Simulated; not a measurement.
# Si2Tb, r2SCANh: a self-consistent calculation at fixed positions

Program: an electronic-structure code (development build), plane waves with its own PAW datasets. The cell matches entry 1529988 of the Crystallography Open Database, at 1.028 times its volume per atom.

## Input

Lengths are in Å, energies in eV and positions fractional. Keys for the starting density, mixing and convergence are left out.

```yaml
crystal:
  lattice:
    - [3.883139, 0.0, 0.0]
    - [-1.94157, 3.362897, 0.0]
    - [0.0, 0.0, 4.184948]
  atoms:
    - { symbol: Si, position: [0.3333, 0.6667, 0.5] }
    - { symbol: Si, position: [0.6666, 0.3333, 0.5] }
    - { symbol: Tb, position: [0.0, 0.0, 0.0], spin: 6.0 }
kpoints:
  mp_grid: { grid: [3, 3, 3], shift: [0, 0, 0] }
magnetization:
  spin_polarized: true
scf:
  occupations: { method: fermi_dirac }
hamiltonian:
  pseudopotentials: { kind: paw }
  xc: r2scanh
basis:
  ecutwfc: 500
```

## Result

The hybrid ran on the mesh above. Its free energy and density were then corrected to a 5×5×4 mesh, by adding the change that an r2SCAN run showed between the two meshes.

- Free energy: -11235.4626 eV per cell, -3745.1542 eV per atom (its zero depends on the PAW datasets)
- Valence electrons: 27
- k-points at the start of the run: 8
- Spin: collinear
- Total spin moment of the cell: about 5.9 μB

Electrons near each atom are the smooth valence density's integral over a sphere (radii in Å: Si 1.40, Tb 1.40). The spheres may overlap, only waves up to 11 Å⁻¹ are summed, and the values aren't ionic charges. The spin moments are the program's own, from other spheres that don't overlap.

| Atom | Electrons | Spin moment, μB |
|---|---|---|
| Si 1 | 3.88 | -0.02 |
| Si 2 | 3.88 | -0.02 |
| Tb 3 | 16.77 | 6.03 |

Long-wave Fourier components of the smooth valence density, as its integral over the cell times exp(-iG·r), in electrons:

| h k l | d, Å | Re | Im |
|---|---|---|---|
| 0 0 1 | 4.185 | 9.95 | 0.00 |
| 1 -1 0 | 3.363 | 11.0 | 0.00 |
| 1 0 0 | 3.363 | 11.0 | 0.00 |
| 0 1 0 | 3.363 | 11.0 | 0.00 |
| 1 0 1 | 2.621 | 10.9 | 0.00 |
| 1 0 -1 | 2.621 | 10.9 | 0.00 |
| 1 -1 1 | 2.621 | 10.9 | 0.00 |
| 1 -1 -1 | 2.621 | 10.9 | 0.00 |
| 0 1 1 | 2.621 | 10.9 | 0.00 |
| 0 1 -1 | 2.621 | 10.9 | 0.00 |
| 0 0 2 | 2.092 | 8.18 | 0.00 |
| 2 -1 0 | 1.942 | 7.20 | 0.00 |
| 1 1 0 | 1.942 | 7.20 | 0.00 |
| 1 -2 0 | 1.942 | 7.20 | 0.00 |

This state isn't known to be the ground state. A hybrid can settle in a wrong state on a partly filled d or f shell, so these values are doubtful.
